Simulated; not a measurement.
# Pt2Fe2S4, a composed functional: a self-consistent calculation at fixed positions

Program: an electronic-structure code (development build), plane waves with its own PAW datasets. The cell is a known structure type with other elements put in, at an estimated volume. It was generated, and needn't be a real material.

## Input

Lengths are in Å, energies in eV and positions fractional. Keys for the starting density, mixing and convergence are left out.

```yaml
crystal:
  lattice:
    - [0.0, 5.30416784, 0.0]
    - [5.30416784, 0.0, 0.0]
    - [2.65208392, 2.65208392, -5.22619204]
  atoms:
    - { symbol: Pt, position: [0.0, 0.0, 0.0] }
    - { symbol: Pt, position: [0.75, 0.25, 0.5] }
    - { symbol: Fe, position: [0.5, 0.5, 0.0] }
    - { symbol: Fe, position: [0.25, 0.75, 0.5] }
    - { symbol: S, position: [0.375, 0.3824, 0.75] }
    - { symbol: S, position: [0.6176, 0.125, 0.25] }
    - { symbol: S, position: [0.875, 0.8676, 0.75] }
    - { symbol: S, position: [0.1324, 0.625, 0.25] }
kpoints:
  mp_grid: { grid: [4, 4, 4], shift: [0.0, 0.0, 0.0] }
magnetization:
  spin_polarized: false
scf:
  occupations: { method: fermi_dirac }
  lower_state_search: "off"
hamiltonian:
  pseudopotentials: { kind: paw }
  xc:
    exchange: { pbe: { weight: 1.0, kappa: 0.682, mu: 0.242 } }
    correlation: { pbe: { weight: 1.0, beta: 0.0423 } }
basis:
  ecutwfc: 420
```

## Result

- Free energy: -37760.6421 eV per cell, -4720.0803 eV per atom (its zero depends on the PAW datasets)
- Energy extrapolated to zero smearing: -37760.5009 eV per cell
- Valence electrons: 92
- k-points at the start of the run: 13
- Spin: not polarised

Electrons near each atom are the smooth valence density's integral over a sphere (radii in Å: Pt 1.40, Fe 1.40, S 1.32). The spheres may overlap, only waves up to 11 Å⁻¹ are summed, and the values aren't ionic charges.

| Atom | Electrons |
|---|---|
| Pt 1 | 17.22 |
| Pt 2 | 17.22 |
| Fe 3 | 15.86 |
| Fe 4 | 15.86 |
| S 5 | 5.64 |
| S 6 | 5.64 |
| S 7 | 5.64 |
| S 8 | 5.64 |

Long-wave Fourier components of the smooth valence density, as its integral over the cell times exp(-iG·r), in electrons:

| h k l | d, Å | Re | Im |
|---|---|---|---|
| 0 1 0 | 4.730 | 0.40 | -0.40 |
| 0 1 1 | 4.730 | 0.40 | 0.40 |
| 1 0 0 | 4.730 | 0.40 | 0.40 |
| 1 0 1 | 4.730 | 0.40 | -0.40 |
| 1 1 0 | 3.047 | 45.0 | 10.5 |
| 1 1 2 | 3.047 | 45.0 | -10.5 |
| 1 -1 1 | 3.047 | 45.0 | 10.5 |
| 1 -1 -1 | 3.047 | 45.0 | -10.5 |
| 0 1 2 | 2.912 | -0.55 | 0.55 |
| 0 1 -1 | 2.912 | -0.55 | -0.55 |
| 1 0 2 | 2.912 | -0.55 | -0.55 |
| 1 0 -1 | 2.912 | -0.55 | 0.55 |
| 0 2 1 | 2.652 | 32.3 | 0.00 |
| 2 0 1 | 2.652 | 32.3 | 0.00 |

This state isn't known to be the ground state.
